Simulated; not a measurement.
# O8Li2Fe2P2, r2SCAN: a self-consistent calculation at fixed positions

Program: an electronic-structure code (development build), plane waves with its own PAW datasets. The cell is disordered. It was generated, and needn't be a real material.

## Input

Lengths are in Å, energies in eV and positions fractional. Keys for the starting density, mixing and convergence are left out.

```yaml
crystal:
  lattice:
    - [6.0495, 0.105302, 0.407449]
    - [0.381337, 4.569576, 0.064447]
    - [-1.024502, -0.053998, 5.508187]
  atoms:
    - { symbol: O, position: [0.995162, 0.51928, 0.941477] }
    - { symbol: O, position: [0.345634, 0.884824, 0.835446] }
    - { symbol: O, position: [0.133504, 0.340736, 0.363902] }
    - { symbol: O, position: [0.897895, 0.787931, 0.708346] }
    - { symbol: Li, position: [0.874811, 0.265862, 0.609509] }
    - { symbol: Li, position: [0.776419, 0.823088, 0.155076] }
    - { symbol: Fe, position: [0.497074, 0.282283, 0.288501] }
    - { symbol: Fe, position: [0.162382, 0.826729, 0.455869] }
    - { symbol: P, position: [0.10414, 0.084997, 0.044125] }
    - { symbol: P, position: [0.571062, 0.688078, 0.604562] }
    - { symbol: O, position: [0.404286, 0.821676, 0.1681] }
    - { symbol: O, position: [0.519203, 0.555376, 0.953741] }
    - { symbol: O, position: [0.768462, 0.289524, 0.012751] }
    - { symbol: O, position: [0.323078, 0.25626, 0.707545] }
kpoints:
  mp_grid: { grid: [3, 4, 3], shift: [0.0, 0.0, 0.0] }
magnetization:
  spin_polarized: true
scf:
  occupations: { method: fermi_dirac }
hamiltonian:
  pseudopotentials: { kind: paw }
  xc: r2scan
basis:
  ecutwfc: 500
```

## Result

- Free energy: -15424.4375 eV per cell, -1101.7455 eV per atom (its zero depends on the PAW datasets)
- Energy extrapolated to zero smearing: -15424.3727 eV per cell
- Valence electrons: 96
- k-points at the start of the run: 19
- Spin: collinear
- Total spin moment of the cell: about 10.1 μB

Electrons near each atom are the smooth valence density's integral over a sphere (radii in Å: O 0.95, Li 1.40, Fe 1.40, P 1.39). The spheres may overlap, only waves up to 11 Å⁻¹ are summed, and the values aren't ionic charges. The spin moments are the program's own, from other spheres that don't overlap.

| Atom | Electrons | Spin moment, μB |
|---|---|---|
| O 1 | 5.41 | 0.72 |
| O 2 | 5.49 | 0.01 |
| O 3 | 5.52 | 0.35 |
| O 4 | 5.49 | 0.10 |
| Li 5 | 2.81 | -0.01 |
| Li 6 | 2.77 | -0.01 |
| Fe 7 | 14.94 | 3.42 |
| Fe 8 | 15.04 | 3.40 |
| P 9 | 4.38 | -0.04 |
| P 10 | 4.32 | -0.04 |
| O 11 | 5.54 | 0.09 |
| O 12 | 5.46 | 0.18 |
| O 13 | 5.47 | 0.50 |
| O 14 | 5.32 | 0.96 |

Long-wave Fourier components of the smooth valence density, as its integral over the cell times exp(-iG·r), in electrons:

| h k l | d, Å | Re | Im |
|---|---|---|---|
| 1 0 0 | 5.992 | -6.38 | -16.1 |
| 0 0 1 | 5.565 | -2.11 | -7.37 |
| 0 1 0 | 4.562 | -1.35 | 0.64 |
| 1 0 -1 | 4.336 | -1.94 | 3.36 |
| 1 0 1 | 3.860 | -9.77 | 23.0 |
| 1 1 0 | 3.820 | 9.62 | 1.08 |
| 0 1 1 | 3.530 | -17.6 | -3.55 |
| 0 1 -1 | 3.527 | 3.06 | -3.94 |
| 1 -1 0 | 3.466 | -3.85 | -18.5 |
| 1 1 -1 | 3.263 | -11.1 | -4.02 |
| 1 1 1 | 3.047 | 3.16 | -16.7 |
| 1 -1 -1 | 3.036 | 0.67 | 5.99 |
| 2 0 0 | 2.996 | 8.36 | 1.54 |
| 1 -1 1 | 2.856 | -7.19 | 11.8 |

This state isn't known to be the ground state.
